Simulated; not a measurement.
# K4Bi2Ag2, r2SCAN: a self-consistent calculation at fixed positions

Program: an electronic-structure code (development build), plane waves with its own PAW datasets. The cell is a crystal's, with a point defect. It was generated, and needn't be a real material.

## Input

Lengths are in Å, energies in eV and positions fractional. Keys for the starting density, mixing and convergence are left out.

```yaml
crystal:
  lattice:
    - [5.315202, 4.214046, -0.008965]
    - [5.280573, -4.170408, 0.006935]
    - [0.001217, 0.012011, -6.341096]
  atoms:
    - { symbol: K, position: [0.221717, 0.776416, 0.706827] }
    - { symbol: Bi, position: [0.754704, 0.245533, 0.2555] }
    - { symbol: Ag, position: [0.485491, 0.512482, 0.994266] }
    - { symbol: Ag, position: [0.518118, 0.485305, 0.480135] }
    - { symbol: K, position: [0.67525, 0.967998, 0.744618] }
    - { symbol: K, position: [0.310567, 0.033276, 0.26288] }
    - { symbol: K, position: [0.949982, 0.691203, 0.269927] }
    - { symbol: Bi, position: [0.038166, 0.316414, 0.763778] }
kpoints:
  mp_grid: { grid: [3, 3, 3], shift: [0.5, 0.5, 0.5] }
magnetization:
  spin_polarized: false
scf:
  occupations: { method: fermi_dirac }
  lower_state_search: "off"
hamiltonian:
  pseudopotentials: { kind: paw }
  xc: r2scan
basis:
  ecutwfc: 500
```

## Result

- Free energy: -46199.0040 eV per cell, -5774.8755 eV per atom (its zero depends on the PAW datasets)
- Energy extrapolated to zero smearing: -46198.9259 eV per cell
- Valence electrons: 104
- k-points at the start of the run: 14
- Spin: not polarised

Electrons near each atom are the smooth valence density's integral over a sphere (radii in Å: K 1.40, Bi 1.40, Ag 1.40). The spheres may overlap, only waves up to 11 Å⁻¹ are summed, and the values aren't ionic charges.

| Atom | Electrons |
|---|---|
| K 1 | 7.93 |
| Bi 2 | 12.99 |
| Ag 3 | 17.98 |
| Ag 4 | 18.14 |
| K 5 | 7.82 |
| K 6 | 7.83 |
| K 7 | 7.83 |
| Bi 8 | 12.77 |

Long-wave Fourier components of the smooth valence density, as the integral over the cell of the density times exp(-iG·r), in electrons:

| h k l | d, Å | Re | Im |
|---|---|---|---|
| 1 0 0 | 6.601 | -19.2 | 4.81 |
| 0 1 0 | 6.548 | -26.1 | -10.6 |
| 0 0 1 | 6.341 | -2.99 | -1.71 |
| 1 1 0 | 5.298 | 32.0 | -4.52 |
| 1 0 1 | 4.580 | 10.4 | 4.14 |
| 1 0 -1 | 4.566 | -10.4 | -8.27 |
| 0 1 -1 | 4.562 | 2.77 | -0.16 |
| 0 1 1 | 4.549 | -5.33 | -0.26 |
| 1 -1 0 | 4.192 | 8.53 | 2.06 |
| 1 1 1 | 4.066 | 1.29 | -9.03 |
| 1 1 -1 | 4.065 | -4.35 | 7.86 |
| 1 -1 1 | 3.503 | -21.7 | 8.52 |
| 1 -1 -1 | 3.491 | 25.5 | 6.43 |
| 2 0 0 | 3.301 | 17.5 | -3.34 |

This state isn't known to be the ground state.
